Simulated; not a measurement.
# Si2Rh4Ce2, PBE: a self-consistent calculation at fixed positions

Program: an electronic-structure code (development build), plane waves with its own PAW datasets. The cell matches entry 1533784 of the Crystallography Open Database, at 1.036 times its volume per atom.

## Input

Lengths are in Å, energies in eV and positions fractional. Keys for the starting density, mixing and convergence are left out.

```yaml
crystal:
  lattice:
    - [2.04480433, 8.97096992, 0.0]
    - [2.04480433, -8.97096992, 0.0]
    - [0.0, 0.0, -4.11612184]
  atoms:
    - { symbol: Si, position: [0.3203, 0.6797, 0.75] }
    - { symbol: Si, position: [0.6797, 0.3203, 0.25] }
    - { symbol: Rh, position: [0.75019, 0.24981, 0.75], spin: 1, spin_axis: [0.22224, 0.97499, 0.0] }
    - { symbol: Rh, position: [0.24981, 0.75019, 0.25], spin: 1, spin_axis: [0.22224, 0.97499, 0.0] }
    - { symbol: Ce, position: [0.09897, 0.90103, 0.75], spin: 1, spin_axis: [0.22224, 0.97499, 0.0] }
    - { symbol: Ce, position: [0.90103, 0.09897, 0.25], spin: 1, spin_axis: [0.22224, 0.97499, 0.0] }
    - { symbol: Rh, position: [0.45339, 0.54661, 0.75], spin: 1, spin_axis: [0.22224, 0.97499, 0.0] }
    - { symbol: Rh, position: [0.54661, 0.45339, 0.25], spin: 1, spin_axis: [0.22224, 0.97499, 0.0] }
kpoints:
  mp_grid: { grid: [5, 5, 5], shift: [0.0, 0.0, 0.5] }
magnetization:
  noncollinear: true
  spin_orbit: false
scf:
  occupations: { method: fermi_dirac, width: 0.0161 }
hamiltonian:
  pseudopotentials: { kind: paw }
  xc: pbe
basis:
  ecutwfc: 420
```

## Result

- Free energy: -40042.1570 eV per cell, -5005.2696 eV per atom (its zero depends on the PAW datasets)
- Energy extrapolated to zero smearing: -40042.1523 eV per cell
- Valence electrons: 100
- k-points at the start of the run: 27
- Spin: spinor wavefunctions
- Total spin moment of the cell: about (0.3, 1.3, 0.0) μB

Electrons near each atom are the smooth valence density's integral over a sphere (radii in Å: Si 1.40, Rh 1.40, Ce 1.40). The spheres may overlap, only waves up to 11 Å⁻¹ are summed, and the values aren't ionic charges. The spin moments are the program's own, under a smooth weight round each atom that overlaps its neighbours', so an atom can show some of a neighbour's spin and they needn't add up to the total.

| Atom | Electrons | Spin moment (x, y, z), μB |
|---|---|---|
| Si 1 | 3.88 | 0.00, 0.00, 0.00 |
| Si 2 | 3.88 | 0.00, 0.00, 0.00 |
| Rh 3 | 16.50 | 0.00, 0.00, 0.00 |
| Rh 4 | 16.50 | 0.00, 0.00, 0.00 |
| Ce 5 | 9.30 | 0.12, 0.54, 0.00 |
| Ce 6 | 9.30 | 0.12, 0.54, 0.00 |
| Rh 7 | 16.36 | -0.01, -0.03, 0.00 |
| Rh 8 | 16.36 | -0.01, -0.03, 0.00 |

Long-wave Fourier components of the smooth valence density, as its integral over the cell times exp(-iG·r), in electrons:

| h k l | d, Å | Re | Im |
|---|---|---|---|
| 1 -1 0 | 8.971 | -2.97 | 0.00 |
| 2 -2 0 | 4.486 | 25.1 | 0.00 |
| 0 1 0 | 3.987 | -15.7 | 0.00 |
| 1 0 0 | 3.987 | -15.7 | 0.00 |
| 1 -1 1 | 3.741 | -4.87 | 0.00 |
| 1 -1 -1 | 3.741 | 4.87 | 0.00 |
| 1 -2 0 | 3.376 | -15.4 | 0.00 |
| 2 -1 0 | 3.376 | -15.4 | 0.00 |
| 2 -2 1 | 3.033 | -12.1 | 0.00 |
| 2 -2 -1 | 3.033 | 12.1 | 0.00 |
| 3 -3 0 | 2.990 | -31.1 | 0.00 |
| 0 1 1 | 2.864 | 8.08 | 0.00 |
| 0 1 -1 | 2.864 | -8.08 | 0.00 |
| 1 0 1 | 2.864 | -8.08 | 0.00 |

This state isn't known to be the ground state. An open f shell has many self-consistent states, and a run often ends in a higher one.
